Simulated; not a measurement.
# Bi4Br4S4, r2SCAN: a self-consistent calculation at fixed positions

Program: an electronic-structure code (development build), plane waves with its own PAW datasets. The cell is a known structure type with other elements put in, at an estimated volume, with no exact symmetry. It was generated, and needn't be a real material.

## Input

Lengths are in Å, energies in eV and positions fractional. Keys for the starting density, mixing and convergence are left out.

```yaml
crystal:
  lattice:
    - [8.36796821, -0.0133291, -0.08002432]
    - [-0.00646805, 3.9725174, 0.02158404]
    - [-0.09729932, 0.05407651, 10.25353836]
  atoms:
    - { symbol: Bi, position: [0.864231, 0.27845, 0.371107] }
    - { symbol: Bi, position: [0.62214, 0.74965, 0.8687] }
    - { symbol: Bi, position: [0.371355, 0.218558, 0.127723] }
    - { symbol: Bi, position: [0.124389, 0.739136, 0.63228] }
    - { symbol: Br, position: [0.00107, 0.766275, 0.178378] }
    - { symbol: Br, position: [0.484512, 0.267733, 0.663422] }
    - { symbol: Br, position: [0.497167, 0.724471, 0.331791] }
    - { symbol: Br, position: [0.981717, 0.193319, 0.833662] }
    - { symbol: S, position: [0.168614, 0.256102, 0.454315] }
    - { symbol: S, position: [0.351957, 0.773513, 0.940745] }
    - { symbol: S, position: [0.669934, 0.249635, 0.043008] }
    - { symbol: S, position: [0.821416, 0.768731, 0.555192] }
kpoints:
  mp_grid: { grid: [2, 5, 2], shift: [0.0, 0.5, 0.5] }
magnetization:
  spin_polarized: false
scf:
  occupations: { method: fermi_dirac }
  lower_state_search: "off"
hamiltonian:
  pseudopotentials: { kind: paw }
  xc: r2scan
basis:
  ecutwfc: 500
```

## Result

- Free energy: -64445.9845 eV per cell, -5370.4987 eV per atom (its zero depends on the PAW datasets)
- Energy extrapolated to zero smearing: -64445.9845 eV per cell
- Valence electrons: 112
- k-points at the start of the run: 10
- Spin: not polarised

Electrons near each atom are the smooth valence density's integral over a sphere (radii in Å: Bi 1.40, Br 1.40, S 1.32). The spheres may overlap, only waves up to 11 Å⁻¹ are summed, and the values aren't ionic charges.

| Atom | Electrons |
|---|---|
| Bi 1 | 12.58 |
| Bi 2 | 12.72 |
| Bi 3 | 12.58 |
| Bi 4 | 12.60 |
| Br 5 | 6.05 |
| Br 6 | 6.05 |
| Br 7 | 6.04 |
| Br 8 | 6.05 |
| S 9 | 5.25 |
| S 10 | 5.40 |
| S 11 | 5.28 |
| S 12 | 5.24 |

Long-wave Fourier components of the smooth valence density, as its integral over the cell times exp(-iG·r), in electrons:

| h k l | d, Å | Re | Im |
|---|---|---|---|
| 0 0 1 | 10.252 | -0.36 | 0.99 |
| 1 0 0 | 8.367 | -1.40 | 0.81 |
| 1 0 -1 | 6.543 | -22.3 | 0.51 |
| 1 0 1 | 6.423 | -22.0 | -0.18 |
| 0 0 2 | 5.126 | 0.69 | 0.62 |
| 1 0 -2 | 4.408 | 21.4 | 1.46 |
| 1 0 2 | 4.334 | -23.7 | -0.50 |
| 2 0 0 | 4.183 | 8.67 | 2.04 |
| 0 1 0 | 3.972 | 1.11 | 0.49 |
| 2 0 -1 | 3.899 | -21.4 | -0.52 |
| 2 0 1 | 3.848 | 24.5 | 1.71 |
| 0 1 1 | 3.717 | -13.6 | 0.73 |
| 0 1 -1 | 3.691 | 22.5 | -0.82 |
| 1 -1 0 | 3.593 | -0.38 | -1.67 |

This state isn't known to be the ground state.
